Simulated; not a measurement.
# As2Li2Eu2, PBE: a self-consistent calculation at fixed positions

Program: an electronic-structure code (development build), plane waves with its own PAW datasets. The cell is a known structure type with other elements put in, at an estimated volume. It was generated, and needn't be a real material.

## Input

Lengths are in Å, energies in eV and positions fractional. Keys for the starting density, mixing and convergence are left out.

```yaml
crystal:
  lattice:
    - [4.41873324, 0.0, 0.0]
    - [0.0, 4.41873324, 0.0]
    - [0.0, 0.0, 7.32998173]
  atoms:
    - { symbol: As, position: [0.0, 0.5, 0.7783] }
    - { symbol: As, position: [0.5, 0.0, 0.2217] }
    - { symbol: Li, position: [0.0, 0.5, 0.353] }
    - { symbol: Li, position: [0.5, 0.0, 0.647] }
    - { symbol: Eu, position: [0.0, 0.0, 0.0] }
    - { symbol: Eu, position: [0.5, 0.5, 0.0] }
kpoints:
  mp_grid: { grid: [4, 4, 3], shift: [0.0, 0.0, 0.5] }
magnetization:
  spin_polarized: true
scf:
  occupations: { method: fermi_dirac }
hamiltonian:
  pseudopotentials: { kind: paw }
  xc: pbe
basis:
  ecutwfc: 420
```

## Result

- Free energy: -27656.6937 eV per cell, -4609.4489 eV per atom (its zero depends on the PAW datasets)
- Energy extrapolated to zero smearing: -27656.6164 eV per cell
- Valence electrons: 70
- k-points at the start of the run: 26 (the crystal's symmetry wasn't imposed)
- Spin: collinear
- Total spin moment of the cell: about 14.0 μB

Electrons near each atom are the smooth valence density's integral over a sphere (radii in Å: As 1.40, Li 1.40, Eu 1.40). The spheres may overlap, only waves up to 11 Å⁻¹ are summed, and the values aren't ionic charges. The spin moments are the program's own, from other spheres that don't overlap.

| Atom | Electrons | Spin moment, μB |
|---|---|---|
| As 1 | 14.30 | -0.07 |
| As 2 | 14.30 | -0.07 |
| Li 3 | 2.36 | 0.06 |
| Li 4 | 2.36 | 0.06 |
| Eu 5 | 15.13 | 6.59 |
| Eu 6 | 15.13 | 6.59 |

Long-wave Fourier components of the smooth valence density, as its integral over the cell times exp(-iG·r), in electrons:

| h k l | d, Å | Re | Im |
|---|---|---|---|
| 0 0 1 | 7.330 | 32.1 | 0.00 |
| 0 1 1 | 3.784 | 0.00 | -19.6 |
| 0 1 -1 | 3.784 | 0.00 | 19.6 |
| 1 0 1 | 3.784 | 0.00 | 19.6 |
| 1 0 -1 | 3.784 | 0.00 | -19.6 |
| 0 0 2 | 3.665 | 0.13 | 0.00 |
| 1 1 0 | 3.124 | -4.31 | 0.00 |
| 1 -1 0 | 3.124 | -4.31 | 0.00 |
| 1 1 1 | 2.874 | 17.2 | 0.00 |
| 1 1 -1 | 2.874 | 17.2 | 0.00 |
| 1 -1 1 | 2.874 | 17.2 | 0.00 |
| 1 -1 -1 | 2.874 | 17.2 | 0.00 |
| 0 1 2 | 2.821 | 0.00 | -10.2 |
| 0 1 -2 | 2.821 | 0.00 | 10.2 |

This state isn't known to be the ground state.
